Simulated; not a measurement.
# LuRbBiO4Br, a composed functional: a self-consistent calculation at fixed positions

Program: an electronic-structure code (development build), plane waves with its own PAW datasets. The cell is a crystal's, with a point defect. It was generated, and needn't be a real material.

## Input

Lengths are in Å, energies in eV and positions fractional. Keys for the starting density, mixing and convergence are left out.

```yaml
crystal:
  lattice:
    - [3.956295, 0.1522, 0.047513]
    - [0.1522, 3.888375, 0.03351]
    - [0.112819, 0.079571, 8.622086]
  atoms:
    - { symbol: Lu, position: [0.985338, 0.007785, 0.006343] }
    - { symbol: Rb, position: [0.493316, 0.477374, 0.734568] }
    - { symbol: Bi, position: [0.534973, 0.502548, 0.261148] }
    - { symbol: O, position: [0.54072, 0.973698, 0.85197] }
    - { symbol: O, position: [0.975255, 0.442197, 0.848985] }
    - { symbol: O, position: [0.520919, 0.955684, 0.136589] }
    - { symbol: O, position: [0.972147, 0.508146, 0.135269] }
    - { symbol: Br, position: [0.02523, 0.98942, 0.506593] }
kpoints:
  mp_grid: { grid: [5, 5, 2], shift: [0.0, 0.5, 0.5] }
magnetization:
  spin_polarized: false
scf:
  occupations: { method: fermi_dirac }
  lower_state_search: "off"
hamiltonian:
  pseudopotentials: { kind: paw }
  xc:
    exchange: { pbe: { weight: 1.0, kappa: 0.902, mu: 0.1263 } }
    correlation: pbe
total_charge: -2
basis:
  ecutwfc: 420
```

## Result

- Free energy: -34998.2261 eV per cell, -4374.7783 eV per atom (its zero depends on the PAW datasets)
- Energy extrapolated to zero smearing: -34998.1824 eV per cell
- Valence electrons: 82
- k-points at the start of the run: 25
- Spin: not polarised

Electrons near each atom are the smooth valence density's integral over a sphere (radii in Å: Lu 1.40, Rb 1.40, Bi 1.40, O 0.95, Br 1.40). The spheres may overlap, only waves up to 11 Å⁻¹ are summed, and the values aren't ionic charges.

| Atom | Electrons |
|---|---|
| Lu 1 | 23.34 |
| Rb 2 | 8.07 |
| Bi 3 | 13.15 |
| O 4 | 5.69 |
| O 5 | 5.72 |
| O 6 | 5.78 |
| O 7 | 5.79 |
| Br 8 | 6.18 |

Long-wave Fourier components of the smooth valence density, as its integral over the cell times exp(-iG·r), in electrons:

| h k l | d, Å | Re | Im |
|---|---|---|---|
| 0 0 1 | 8.619 | 30.1 | -5.34 |
| 0 0 2 | 4.310 | 3.78 | -1.79 |
| 1 0 0 | 3.946 | 8.48 | 6.73 |
| 0 1 0 | 3.879 | 8.39 | -0.68 |
| 1 0 1 | 3.621 | 18.1 | 7.90 |
| 0 1 1 | 3.559 | 19.1 | 3.14 |
| 1 0 -1 | 3.556 | 14.5 | 1.01 |
| 0 1 -1 | 3.516 | 13.5 | -4.31 |
| 1 0 2 | 2.946 | 30.5 | -2.83 |
| 0 1 2 | 2.907 | 33.1 | -1.51 |
| 1 1 0 | 2.880 | 13.7 | -3.49 |
| 1 0 -2 | 2.876 | 31.0 | 0.77 |
| 0 0 3 | 2.873 | 1.25 | -0.17 |
| 0 1 -2 | 2.860 | 28.5 | 1.32 |

This state isn't known to be the ground state.
